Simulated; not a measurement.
# Ag2Te4In2, a composed functional: a self-consistent calculation at fixed positions

Program: an electronic-structure code (development build), plane waves with its own PAW datasets. The cell is a known structure type with other elements put in, at an estimated volume. It was generated, and needn't be a real material.

## Input

Lengths are in Å, energies in eV and positions fractional. Keys for the starting density, mixing and convergence are left out.

```yaml
crystal:
  lattice:
    - [0.0, 6.314737, 0.0]
    - [6.314737, 0.0, 0.0]
    - [3.157368, 3.157368, -6.317809]
  atoms:
    - { symbol: Ag, position: [0.0, 0.0, 0.0] }
    - { symbol: Ag, position: [0.75, 0.25, 0.5] }
    - { symbol: Te, position: [0.375, 0.35, 0.75] }
    - { symbol: Te, position: [0.65, 0.125, 0.25] }
    - { symbol: Te, position: [0.875, 0.9, 0.75] }
    - { symbol: Te, position: [0.1, 0.625, 0.25] }
    - { symbol: In, position: [0.5, 0.5, 0.0] }
    - { symbol: In, position: [0.25, 0.75, 0.5] }
kpoints:
  mp_grid: { grid: [3, 3, 3], shift: [0.0, 0.0, 0.0] }
magnetization:
  spin_polarized: false
scf:
  occupations: { method: fermi_dirac }
  lower_state_search: "off"
hamiltonian:
  pseudopotentials: { kind: paw }
  xc: { exchange: { b88: 0.14, rpw86: 0.86 }, correlation: lyp }
basis:
  ecutwfc: 420
```

## Result

- Free energy: -54630.9664 eV per cell, -6828.8708 eV per atom (its zero depends on the PAW datasets)
- Energy extrapolated to zero smearing: -54630.9564 eV per cell
- Valence electrons: 128
- k-points at the start of the run: 6
- Spin: not polarised

Electrons near each atom are the smooth valence density's integral over a sphere (radii in Å: Ag 1.40, Te 1.40, In 1.40). The spheres may overlap, only waves up to 11 Å⁻¹ are summed, and the values aren't ionic charges.

| Atom | Electrons |
|---|---|
| Ag 1 | 18.26 |
| Ag 2 | 18.26 |
| Te 3 | 14.23 |
| Te 4 | 14.23 |
| Te 5 | 14.23 |
| Te 6 | 14.23 |
| In 7 | 11.47 |
| In 8 | 11.47 |

Long-wave Fourier components of the smooth valence density, as its integral over the cell times exp(-iG·r), in electrons:

| h k l | d, Å | Re | Im |
|---|---|---|---|
| 0 1 1 | 5.649 | 8.94 | 8.94 |
| 1 0 1 | 5.649 | 8.94 | -8.94 |
| 0 1 0 | 5.649 | 8.94 | -8.94 |
| 1 0 0 | 5.649 | 8.94 | 8.94 |
| 1 1 2 | 3.646 | 46.0 | -43.2 |
| 1 -1 1 | 3.646 | 46.0 | 43.2 |
| 1 -1 -1 | 3.646 | 46.0 | -43.2 |
| 1 1 0 | 3.646 | 46.0 | 43.2 |
| 0 1 2 | 3.504 | 3.16 | -3.16 |
| 1 0 2 | 3.504 | 3.16 | 3.16 |
| 0 1 -1 | 3.504 | 3.16 | 3.16 |
| 1 0 -1 | 3.504 | 3.16 | -3.16 |
| 0 0 2 | 3.159 | 2.65 | 0.00 |
| 0 2 1 | 3.157 | 3.55 | 0.00 |

This state isn't known to be the ground state.
